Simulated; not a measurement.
# Cu4O8Cs4, PBE +U: a self-consistent calculation at fixed positions

Program: an electronic-structure code (development build), plane waves with its own PAW datasets. The cell matches entry 1527507 of the Crystallography Open Database, at 1.012 times its volume per atom.

## Input

Lengths are in Å, energies in eV and positions fractional. Keys for the starting density, mixing and convergence are left out.

```yaml
crystal:
  lattice:
    - [2.6205962, 6.11974476, -5.45204496]
    - [2.6205962, -6.11974476, 0.0]
    - [2.6205962, 6.11974476, 5.45204496]
  atoms:
    - { symbol: Cu, position: [0.375, 0.0, 0.625] }
    - { symbol: Cu, position: [0.875, 0.0, 0.125] }
    - { symbol: Cu, position: [0.125, 0.0, 0.875] }
    - { symbol: Cu, position: [0.625, 0.0, 0.375] }
    - { symbol: O, position: [0.0515, 0.897, 0.0515] }
    - { symbol: O, position: [0.5515, 0.897, 0.5515] }
    - { symbol: O, position: [0.1985, 0.103, 0.6985] }
    - { symbol: O, position: [0.6985, 0.103, 0.1985] }
    - { symbol: O, position: [0.4485, 0.103, 0.4485] }
    - { symbol: O, position: [0.9485, 0.103, 0.9485] }
    - { symbol: O, position: [0.3015, 0.897, 0.8015] }
    - { symbol: O, position: [0.8015, 0.897, 0.3015] }
    - { symbol: Cs, position: [0.0345, 0.681, 0.2845] }
    - { symbol: Cs, position: [0.5345, 0.681, 0.7845] }
    - { symbol: Cs, position: [0.4655, 0.319, 0.2155] }
    - { symbol: Cs, position: [0.9655, 0.319, 0.7155] }
kpoints:
  mp_grid: { grid: [3, 4, 3], shift: [0.0, 0.5, 0.0] }
magnetization:
  spin_polarized: true
scf:
  occupations: { method: fermi_dirac }
hamiltonian:
  pseudopotentials: { kind: paw }
  xc: pbe
  hubbard:
    projectors: all-electron-ortho-atomic
    sites: [{ species: Cu, l: d, u_eff: 4.12 }]
basis:
  ecutwfc: 420
```

## Result

- Free energy: -53714.9497 eV per cell, -3357.1844 eV per atom (its zero depends on the PAW datasets)
- Energy extrapolated to zero smearing: -53714.9466 eV per cell
- Valence electrons: 160
- k-points at the start of the run: 12
- Spin: collinear, with every site's spin moment under 0.01 μB

Electrons near each atom are the smooth valence density's integral over a sphere (radii in Å: Cu 1.40, O 0.95, Cs 1.40). The spheres may overlap, only waves up to 11 Å⁻¹ are summed, and the values aren't ionic charges.

| Atom | Electrons |
|---|---|
| Cu 1 | 19.70 |
| Cu 2 | 19.70 |
| Cu 3 | 19.70 |
| Cu 4 | 19.70 |
| O 5 | 5.59 |
| O 6 | 5.59 |
| O 7 | 5.59 |
| O 8 | 5.59 |
| O 9 | 5.59 |
| O 10 | 5.59 |
| O 11 | 5.59 |
| O 12 | 5.59 |
| Cs 13 | 6.71 |
| Cs 14 | 6.71 |
| Cs 15 | 6.71 |
| Cs 16 | 6.71 |

Long-wave Fourier components of the smooth valence density, as its integral over the cell times exp(-iG·r), in electrons:

| h k l | d, Å | Re | Im |
|---|---|---|---|
| 1 -1 1 | 6.120 | 65.2 | 0.00 |
| 1 0 1 | 4.818 | 92.6 | 0.00 |
| 0 1 0 | 4.818 | 92.6 | 0.00 |
| 0 1 -2 | 4.071 | 14.8 | 0.00 |
| 2 -1 0 | 4.071 | -14.8 | 0.00 |
| 0 0 2 | 3.610 | -15.1 | 0.00 |
| 2 0 0 | 3.610 | 15.1 | 0.00 |
| 1 1 -1 | 3.610 | -15.1 | 0.00 |
| 1 -1 -1 | 3.610 | 15.1 | 0.00 |
| 2 -1 2 | 3.219 | 58.8 | 0.00 |
| 1 -2 1 | 3.219 | 58.8 | 0.00 |
| 2 -2 2 | 3.060 | 24.7 | 0.00 |
| 1 -1 3 | 2.772 | 2.68 | 0.00 |
| 0 2 -2 | 2.772 | 2.68 | 0.00 |

This state isn't known to be the ground state.
